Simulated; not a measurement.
# Re2La2Si2, a composed functional: a self-consistent calculation at fixed positions

Program: an electronic-structure code (development build), plane waves with its own PAW datasets. The cell is a known structure type with other elements put in, at an estimated volume. It was generated, and needn't be a real material.

## Input

Lengths are in Å, energies in eV and positions fractional. Keys for the starting density, mixing and convergence are left out.

```yaml
crystal:
  lattice:
    - [0.0, 4.191667, 0.0]
    - [4.191667, 0.0, 0.0]
    - [2.095834, 2.095834, -7.700176]
  atoms:
    - { symbol: Re, position: [0.5, 0.0, 0.0] }
    - { symbol: Re, position: [0.0, 0.5, 0.0] }
    - { symbol: La, position: [0.326, 0.326, 0.348] }
    - { symbol: La, position: [0.674, 0.674, 0.652] }
    - { symbol: Si, position: [0.124, 0.124, 0.752] }
    - { symbol: Si, position: [0.876, 0.876, 0.248] }
kpoints:
  mp_grid: { grid: [5, 5, 3], shift: [0.0, 0.0, 0.0] }
magnetization:
  spin_polarized: false
scf:
  occupations: { method: fermi_dirac }
  lower_state_search: "off"
hamiltonian:
  pseudopotentials: { kind: paw }
  xc: { exchange: r2scan, correlation: pbe }
basis:
  ecutwfc: 500
```

## Result

- Free energy: -35564.1378 eV per cell, -5927.3563 eV per atom (its zero depends on the PAW datasets)
- Energy extrapolated to zero smearing: -35564.0565 eV per cell
- Valence electrons: 60
- k-points at the start of the run: 24
- Spin: not polarised

Electrons near each atom are the smooth valence density's integral over a sphere (radii in Å: Re 1.40, La 1.40, Si 1.40). The spheres may overlap, only waves up to 11 Å⁻¹ are summed, and the values aren't ionic charges.

| Atom | Electrons |
|---|---|
| Re 1 | 13.28 |
| Re 2 | 13.28 |
| La 3 | 8.27 |
| La 4 | 8.27 |
| Si 5 | 3.40 |
| Si 6 | 3.40 |

Long-wave Fourier components of the smooth valence density, as its integral over the cell times exp(-iG·r), in electrons:

| h k l | d, Å | Re | Im |
|---|---|---|---|
| 0 0 1 | 7.700 | 16.7 | 0.00 |
| 0 1 0 | 4.045 | -2.71 | 0.00 |
| 0 1 1 | 4.045 | -2.71 | 0.00 |
| 1 0 0 | 4.045 | -2.71 | 0.00 |
| 1 0 1 | 4.045 | -2.71 | 0.00 |
| 0 0 2 | 3.850 | 12.6 | 0.00 |
| 0 1 -1 | 3.247 | 6.97 | 0.00 |
| 1 0 -1 | 3.247 | 6.97 | 0.00 |
| 0 1 2 | 3.247 | 6.96 | 0.00 |
| 1 0 2 | 3.247 | 6.96 | 0.00 |
| 1 1 1 | 2.964 | -6.22 | 0.00 |
| 1 -1 0 | 2.964 | -6.21 | 0.00 |
| 1 1 0 | 2.766 | -18.9 | 0.00 |
| 1 -1 1 | 2.766 | -18.9 | 0.00 |

This state isn't known to be the ground state.
